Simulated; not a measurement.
# Co2O4Cl2, r2SCAN +U: a self-consistent calculation at fixed positions

Program: an electronic-structure code (development build), plane waves with its own PAW datasets. The cell is a known structure type with other elements put in, at an estimated volume. It was generated, and needn't be a real material.

## Input

Lengths are in Å, energies in eV and positions fractional. Keys for the starting density, mixing and convergence are left out.

```yaml
crystal:
  lattice:
    - [1.65341297, 2.86379231, 0.0]
    - [-1.65341297, 2.86379231, 0.0]
    - [0.0, 0.0, 10.19846003]
  atoms:
    - { symbol: Co, position: [0.0, 0.0, 0.0] }
    - { symbol: Co, position: [0.0, 0.0, 0.5] }
    - { symbol: O, position: [0.33333, 0.33334, 0.1077] }
    - { symbol: O, position: [0.66666, 0.66667, 0.6077] }
    - { symbol: O, position: [0.33333, 0.33334, 0.3923] }
    - { symbol: O, position: [0.66667, 0.66667, 0.8923] }
    - { symbol: Cl, position: [0.33333, 0.33334, 0.25] }
    - { symbol: Cl, position: [0.66666, 0.66667, 0.75] }
kpoints:
  mp_grid: { grid: [6, 6, 2], shift: [0.0, 0.0, 0.0] }
magnetization:
  spin_polarized: true
scf:
  occupations: { method: fermi_dirac }
hamiltonian:
  pseudopotentials: { kind: paw }
  xc: r2scan
  hubbard:
    projectors: all-electron-ortho-atomic
    sites: [{ species: Co, l: d, u: 5.87, j: 0.51 }]
basis:
  ecutwfc: 500
```

## Result

- Free energy: -14688.0715 eV per cell, -1836.0089 eV per atom (its zero depends on the PAW datasets)
- Energy extrapolated to zero smearing: -14688.0349 eV per cell
- Valence electrons: 72
- k-points at the start of the run: 14
- Spin: collinear
- Total spin moment of the cell: about 4.1 μB

Electrons near each atom are the smooth valence density's integral over a sphere (radii in Å: Co 1.39, O 0.95, Cl 1.28). The spheres may overlap, only waves up to 11 Å⁻¹ are summed, and the values aren't ionic charges. The spin moments are the program's own, from other spheres that don't overlap.

| Atom | Electrons | Spin moment, μB |
|---|---|---|
| Co 1 | 16.02 | 2.66 |
| Co 2 | 16.02 | 2.66 |
| O 3 | 6.06 | -0.11 |
| O 4 | 6.06 | -0.11 |
| O 5 | 6.06 | -0.11 |
| O 6 | 6.06 | -0.11 |
| Cl 7 | 8.67 | -0.15 |
| Cl 8 | 8.67 | -0.15 |

Long-wave Fourier components of the smooth valence density, as its integral over the cell times exp(-iG·r), in electrons:

| h k l | d, Å | Re | Im |
|---|---|---|---|
| 0 0 2 | 5.099 | 23.6 | 0.00 |
| 0 1 0 | 2.864 | 12.4 | 0.00 |
| 1 0 0 | 2.864 | 12.4 | 0.00 |
| 1 1 0 | 2.864 | 12.4 | 0.00 |
| 1 1 1 | 2.757 | 14.1 | 0.00 |
| 1 1 -1 | 2.757 | -14.1 | 0.00 |
| 0 1 1 | 2.757 | -14.1 | 0.00 |
| 0 1 -1 | 2.757 | 14.1 | 0.00 |
| 1 0 1 | 2.757 | -14.1 | 0.00 |
| 1 0 -1 | 2.757 | 14.1 | 0.00 |
| 0 0 4 | 2.550 | 14.4 | 0.00 |
| 0 1 2 | 2.497 | 23.2 | 0.00 |
| 0 1 -2 | 2.497 | 23.2 | 0.00 |
| 1 0 2 | 2.497 | 23.2 | 0.00 |

This state isn't known to be the ground state.
